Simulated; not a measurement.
# HoGe, PBE: a self-consistent calculation at fixed positions

Program: an electronic-structure code (development build), plane waves with its own PAW datasets. The cell is a known structure type with other elements put in, then strained and with its atoms displaced. It was generated, and needn't be a real material.

## Input

Lengths are in Å, energies in eV and positions fractional. Keys for the starting density, mixing and convergence are left out.

```yaml
crystal:
  lattice:
    - [0.063926, 2.971133, 2.819795]
    - [2.859535, 0.057662, 2.826058]
    - [2.835752, 2.953614, 0.081445]
  atoms:
    - { symbol: Ho, position: [0.540703, 0.485399, 0.475606], spin: 4.0 }
    - { symbol: Ge, position: [0.976878, 0.011203, 0.97191] }
kpoints:
  mp_grid: { grid: [6, 6, 6], shift: [0.0, 0.5, 0.5] }
magnetization:
  spin_polarized: true
scf:
  occupations: { method: cold, width: 0.0252 }
hamiltonian:
  pseudopotentials: { kind: paw }
  xc: pbe
basis:
  ecutwfc: 420
```

## Result

- Free energy: -15614.9831 eV per cell, -7807.4916 eV per atom (its zero depends on the PAW datasets)
- Energy extrapolated to zero smearing: -15614.9831 eV per cell
- Valence electrons: 35
- k-points at the start of the run: 108
- Spin: collinear
- Total spin moment of the cell: about 3.9 μB

Electrons near each atom are the smooth valence density's integral over a sphere (radii in Å: Ho 1.40, Ge 1.40). The spheres may overlap, only waves up to 11 Å⁻¹ are summed, and the values aren't ionic charges. The spin moments are the program's own, from other spheres that don't overlap.

| Atom | Electrons | Spin moment, μB |
|---|---|---|
| Ho 1 | 18.94 | 3.80 |
| Ge 2 | 13.08 | 0.00 |

Long-wave Fourier components of the smooth valence density, as its integral over the cell times exp(-iG·r), in electrons:

| h k l | d, Å | Re | Im |
|---|---|---|---|
| 1 1 1 | 3.360 | -4.47 | 2.74 |
| 0 1 0 | 3.272 | -4.02 | -2.02 |
| 1 0 0 | 3.259 | -3.66 | 5.09 |
| 0 0 1 | 3.232 | -3.98 | -0.38 |
| 1 0 1 | 2.933 | 22.2 | 1.70 |
| 0 1 1 | 2.814 | 21.7 | 4.09 |
| 1 1 0 | 2.780 | 21.7 | -1.36 |
| 2 1 1 | 2.044 | 16.0 | 0.33 |
| 1 1 2 | 2.044 | 16.2 | 4.42 |
| 1 -1 0 | 2.017 | 16.0 | -1.64 |
| 1 2 1 | 2.010 | 16.5 | 2.06 |
| 0 1 -1 | 1.992 | 16.3 | -2.34 |
| 1 0 -1 | 1.948 | 15.4 | -3.80 |
| 2 1 2 | 1.778 | -2.43 | 4.46 |

This state isn't known to be the ground state. An open f shell has many self-consistent states, and a run often ends in a higher one.
